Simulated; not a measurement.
# B2O6V2, PBEsol +U: a self-consistent calculation at fixed positions

Program: an electronic-structure code (development build), plane waves with its own PAW datasets. The cell matches entry 2310095 of the Crystallography Open Database, at 1.023 times its volume per atom.

## Input

Lengths are in Å, energies in eV and positions fractional. Keys for the starting density, mixing and convergence are left out.

```yaml
crystal:
  lattice:
    - [2.30389983, 1.33015578, 4.80965413]
    - [-2.30389983, 1.33015578, 4.80965413]
    - [0.0, -2.66031157, 4.80965413]
  atoms:
    - { symbol: B, position: [0.25, 0.25, 0.25] }
    - { symbol: B, position: [0.75, 0.75, 0.75] }
    - { symbol: O, position: [0.95, 0.25, 0.55] }
    - { symbol: O, position: [0.55, 0.95, 0.25] }
    - { symbol: O, position: [0.25, 0.55, 0.95] }
    - { symbol: O, position: [0.05, 0.75, 0.45] }
    - { symbol: O, position: [0.45, 0.05, 0.75] }
    - { symbol: O, position: [0.75, 0.45, 0.05] }
    - { symbol: V, position: [0.0, 0.0, 0.0] }
    - { symbol: V, position: [0.5, 0.5, 0.5] }
kpoints:
  mp_grid: { grid: [5, 5, 5], shift: [0.5, 0.5, 0.5] }
magnetization:
  spin_polarized: true
scf:
  occupations: { method: methfessel_paxton, width: 0.0551 }
hamiltonian:
  pseudopotentials: { kind: paw }
  xc: pbesol
  hubbard:
    projectors: all-electron-ortho-atomic
    sites: [{ species: V, l: d, u_eff: 6.91 }, { species: O, l: p, u_eff: 0.0 }]
    v: [{ species: [V, O], l: [d, p], v: 1.31, r_cut: 2.419 }]
basis:
  ecutwfc: 420
```

## Result

- Free energy: -9443.8257 eV per cell, -944.3826 eV per atom (its zero depends on the PAW datasets)
- Energy extrapolated to zero smearing: -9443.8257 eV per cell
- Valence electrons: 68
- k-points at the start of the run: 63 (the crystal's symmetry wasn't imposed)
- Spin: collinear
- Total spin moment of the cell: about -4.0 μB

Electrons near each atom are the smooth valence density's integral over a sphere (radii in Å: B 1.15, O 0.95, V 1.40). The spheres may overlap, only waves up to 11 Å⁻¹ are summed, and the values aren't ionic charges. The spin moments are the program's own, from other spheres that don't overlap.

| Atom | Electrons | Spin moment, μB |
|---|---|---|
| B 1 | 5.26 | -0.01 |
| B 2 | 5.26 | -0.01 |
| O 3 | 5.92 | 0.02 |
| O 4 | 5.92 | 0.02 |
| O 5 | 5.92 | 0.02 |
| O 6 | 5.92 | 0.02 |
| O 7 | 5.92 | 0.02 |
| O 8 | 5.92 | 0.02 |
| V 9 | 12.64 | -1.59 |
| V 10 | 12.64 | -1.59 |

Long-wave Fourier components of the smooth valence density, as its integral over the cell times exp(-iG·r), in electrons:

| h k l | d, Å | Re | Im |
|---|---|---|---|
| 0 1 1 | 3.492 | 11.4 | 0.00 |
| 1 0 1 | 3.492 | 11.4 | 0.00 |
| 1 1 0 | 3.492 | 11.4 | 0.00 |
| 1 2 1 | 2.676 | 20.2 | 0.00 |
| 2 1 1 | 2.676 | 20.2 | 0.00 |
| 1 1 2 | 2.676 | 20.2 | 0.00 |
| 2 2 2 | 2.405 | -10.4 | 0.00 |
| 1 -1 0 | 2.304 | 4.11 | 0.00 |
| 0 1 -1 | 2.304 | 4.11 | 0.00 |
| 1 0 -1 | 2.304 | 4.11 | 0.00 |
| 0 2 1 | 2.078 | 16.0 | 0.00 |
| 2 0 1 | 2.078 | -16.0 | 0.00 |
| 0 1 2 | 2.078 | -16.0 | 0.00 |
| 1 0 2 | 2.078 | 16.0 | 0.00 |

This state isn't known to be the ground state.
